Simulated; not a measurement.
# Os2Mo6, PBE: a self-consistent calculation at fixed positions

Program: an electronic-structure code (development build), plane waves with its own PAW datasets. The cell is disordered. It was generated, and needn't be a real material.

## Input

Lengths are in Å, energies in eV and positions fractional. Keys for the starting density, mixing and convergence are left out.

```yaml
crystal:
  lattice:
    - [5.319024, -0.480033, 0.437098]
    - [-0.118166, 4.868112, 0.144646]
    - [0.299139, 0.092136, 5.17033]
  atoms:
    - { symbol: Os, position: [0.826825, 0.595231, 0.618328] }
    - { symbol: Os, position: [0.128779, 0.351046, 0.323607] }
    - { symbol: Mo, position: [0.951843, 0.729722, 0.060012] }
    - { symbol: Mo, position: [0.418481, 0.6163, 0.936122] }
    - { symbol: Mo, position: [0.256742, 0.889596, 0.48751] }
    - { symbol: Mo, position: [0.558893, 0.140205, 0.796475] }
    - { symbol: Mo, position: [0.063706, 0.233289, 0.843616] }
    - { symbol: Mo, position: [0.61869, 0.317105, 0.268847] }
kpoints:
  mp_grid: { grid: [4, 4, 4], shift: [0.5, 0.5, 0.0] }
magnetization:
  spin_polarized: false
scf:
  occupations: { method: fermi_dirac }
  lower_state_search: "off"
hamiltonian:
  pseudopotentials: { kind: paw }
  xc: pbe
basis:
  ecutwfc: 420
```

## Result

- Free energy: -52499.1832 eV per cell, -6562.3979 eV per atom (its zero depends on the PAW datasets)
- Energy extrapolated to zero smearing: -52499.0400 eV per cell
- Valence electrons: 116
- k-points at the start of the run: 32
- Spin: not polarised

Electrons near each atom are the smooth valence density's integral over a sphere (radii in Å: Os 1.40, Mo 1.40). The spheres may overlap, only waves up to 11 Å⁻¹ are summed, and the values aren't ionic charges.

| Atom | Electrons |
|---|---|
| Os 1 | 15.26 |
| Os 2 | 15.27 |
| Mo 3 | 12.93 |
| Mo 4 | 13.11 |
| Mo 5 | 12.79 |
| Mo 6 | 12.95 |
| Mo 7 | 13.02 |
| Mo 8 | 12.90 |

Long-wave Fourier components of the smooth valence density, as its integral over the cell times exp(-iG·r), in electrons:

| h k l | d, Å | Re | Im |
|---|---|---|---|
| 1 0 0 | 5.270 | 7.17 | -4.03 |
| 0 0 1 | 5.121 | 2.38 | 5.51 |
| 0 1 0 | 4.832 | -15.6 | -7.26 |
| 1 0 1 | 3.968 | -8.63 | -1.92 |
| 1 -1 0 | 3.793 | -5.11 | -12.8 |
| 0 1 1 | 3.629 | -6.81 | 8.61 |
| 1 0 -1 | 3.435 | 2.43 | 6.00 |
| 0 1 -1 | 3.410 | 1.81 | -5.23 |
| 1 1 0 | 3.368 | -6.23 | -3.60 |
| 1 -1 1 | 3.130 | 6.72 | 11.2 |
| 1 1 1 | 3.006 | 13.3 | 7.64 |
| 1 -1 -1 | 2.972 | 8.73 | 12.2 |
| 1 1 -1 | 2.654 | -0.27 | 15.0 |
| 2 0 0 | 2.635 | 7.56 | -7.28 |

This state isn't known to be the ground state.
